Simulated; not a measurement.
# Ir2B8Os6, r2SCAN: a self-consistent calculation at fixed positions

Program: an electronic-structure code (development build), plane waves with its own PAW datasets. The cell is a known structure type with other elements put in, at an estimated volume. It was generated, and needn't be a real material.

## Input

Lengths are in Å, energies in eV and positions fractional. Keys for the starting density, mixing and convergence are left out.

```yaml
crystal:
  lattice:
    - [2.859381, 0.0, 0.0]
    - [1.429691, -5.820757, 0.0]
    - [0.0, 0.0, -9.579045]
  atoms:
    - { symbol: Ir, position: [0.5, 0.0, 0.0] }
    - { symbol: Ir, position: [0.5, 0.0, 0.5] }
    - { symbol: B, position: [0.156, 0.688, 0.891] }
    - { symbol: B, position: [0.844, 0.312, 0.391] }
    - { symbol: B, position: [0.844, 0.312, 0.109] }
    - { symbol: B, position: [0.156, 0.688, 0.609] }
    - { symbol: B, position: [0.377, 0.246, 0.75] }
    - { symbol: B, position: [0.623, 0.754, 0.25] }
    - { symbol: Os, position: [0.0149, 0.9702, 0.75] }
    - { symbol: Os, position: [0.9851, 0.0298, 0.25] }
    - { symbol: B, position: [0.655, 0.69, 0.75] }
    - { symbol: B, position: [0.345, 0.31, 0.25] }
    - { symbol: Os, position: [0.2002, 0.5996, 0.3927] }
    - { symbol: Os, position: [0.7998, 0.4004, 0.8927] }
    - { symbol: Os, position: [0.7998, 0.4004, 0.6073] }
    - { symbol: Os, position: [0.2002, 0.5996, 0.1073] }
kpoints:
  mp_grid: { grid: [6, 3, 2], shift: [0.5, 0.5, 0.0] }
magnetization:
  spin_polarized: false
scf:
  occupations: { method: fermi_dirac }
  lower_state_search: "off"
hamiltonian:
  pseudopotentials: { kind: paw }
  xc: r2scan
basis:
  ecutwfc: 500
```

## Result

- Free energy: -93535.0937 eV per cell, -5845.9434 eV per atom (its zero depends on the PAW datasets)
- Energy extrapolated to zero smearing: -93534.9807 eV per cell
- Valence electrons: 154
- k-points at the start of the run: 18
- Spin: not polarised

Electrons near each atom are the smooth valence density's integral over a sphere (radii in Å: Ir 1.40, B 1.15, Os 1.40). The spheres may overlap, only waves up to 11 Å⁻¹ are summed, and the values aren't ionic charges.

| Atom | Electrons |
|---|---|
| Ir 1 | 16.04 |
| Ir 2 | 16.04 |
| B 3 | 3.35 |
| B 4 | 3.35 |
| B 5 | 3.35 |
| B 6 | 3.35 |
| B 7 | 3.49 |
| B 8 | 3.49 |
| Os 9 | 15.61 |
| Os 10 | 15.61 |
| B 11 | 3.46 |
| B 12 | 3.46 |
| Os 13 | 15.55 |
| Os 14 | 15.55 |
| Os 15 | 15.55 |
| Os 16 | 15.55 |

Long-wave Fourier components of the smooth valence density, as its integral over the cell times exp(-iG·r), in electrons:

| h k l | d, Å | Re | Im |
|---|---|---|---|
| 0 1 0 | 5.821 | 6.39 | 0.00 |
| 0 1 1 | 4.974 | 9.05 | 0.00 |
| 0 1 -1 | 4.974 | -9.05 | 0.00 |
| 0 0 2 | 4.790 | 6.11 | 0.00 |
| 0 1 2 | 3.698 | -4.74 | 0.00 |
| 0 1 -2 | 3.698 | -4.74 | 0.00 |
| 0 2 0 | 2.910 | 38.7 | 0.00 |
| 0 1 3 | 2.800 | 16.7 | 0.00 |
| 0 1 -3 | 2.800 | -16.7 | 0.00 |
| 0 2 1 | 2.785 | -22.2 | 0.00 |
| 0 2 -1 | 2.785 | 22.2 | 0.00 |
| 1 0 0 | 2.777 | 8.10 | 0.00 |
| 1 1 0 | 2.777 | 8.10 | 0.00 |
| 1 0 1 | 2.667 | -15.4 | 0.00 |

This state isn't known to be the ground state.
